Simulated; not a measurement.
# BPd3, LDA: a self-consistent calculation at fixed positions

Program: an electronic-structure code (development build), plane waves with its own PAW datasets. The cell is a crystal's, with a point defect. It was generated, and needn't be a real material.

## Input

Lengths are in Å, energies in eV and positions fractional. Keys for the starting density, mixing and convergence are left out.

```yaml
crystal:
  lattice:
    - [4.305311, 0.161722, 0.047176]
    - [0.161722, 4.099343, -0.033984]
    - [0.047176, -0.033984, 4.2269]
  atoms:
    - { symbol: B, position: [0.5306, 0.517761, 0.528711], spin: 0.0 }
    - { symbol: Pd, position: [0.962772, 0.509334, 0.514267], spin: 1.0 }
    - { symbol: Pd, position: [0.548507, 0.025624, 0.531195], spin: 1.0 }
    - { symbol: Pd, position: [0.478209, 0.515931, 0.00812], spin: 1.0 }
kpoints:
  mp_grid: { grid: [4, 5, 4], shift: [0.5, 0.0, 0.5] }
magnetization:
  spin_polarized: true
scf:
  occupations: { method: fermi_dirac }
hamiltonian:
  pseudopotentials: { kind: paw }
  xc: lda
basis:
  ecutwfc: 420
```

## Result

- Free energy: -20681.6540 eV per cell, -5170.4135 eV per atom (its zero depends on the PAW datasets)
- Energy extrapolated to zero smearing: -20681.6284 eV per cell
- Valence electrons: 57
- k-points at the start of the run: 40
- Spin: collinear, with every site's spin moment under 0.01 μB

Electrons near each atom are the smooth valence density's integral over a sphere (radii in Å: B 1.15, Pd 1.40). The spheres may overlap, only waves up to 11 Å⁻¹ are summed, and the values aren't ionic charges.

| Atom | Electrons |
|---|---|
| B 1 | 3.50 |
| Pd 2 | 17.38 |
| Pd 3 | 17.41 |
| Pd 4 | 17.27 |

Long-wave Fourier components of the smooth valence density, as its integral over the cell times exp(-iG·r), in electrons:

| h k l | d, Å | Re | Im |
|---|---|---|---|
| 1 0 0 | 4.295 | -15.9 | 6.12 |
| 0 0 1 | 4.226 | -15.8 | 3.69 |
| 0 1 0 | 4.090 | -16.0 | 0.17 |
| 1 1 0 | 3.083 | -9.06 | 3.19 |
| 1 0 1 | 3.047 | -11.7 | -8.91 |
| 1 0 -1 | 2.978 | -9.44 | -7.12 |
| 0 1 -1 | 2.965 | -10.2 | 0.65 |
| 0 1 1 | 2.913 | -9.37 | 3.59 |
| 1 -1 0 | 2.854 | -9.58 | 0.77 |
| 1 1 1 | 2.494 | 26.4 | -4.81 |
| 1 1 -1 | 2.487 | 27.6 | 0.95 |
| 1 -1 1 | 2.396 | 26.4 | 0.83 |
| 1 -1 -1 | 2.335 | 25.4 | 6.44 |
| 2 0 0 | 2.147 | 22.4 | 1.02 |

This state isn't known to be the ground state.
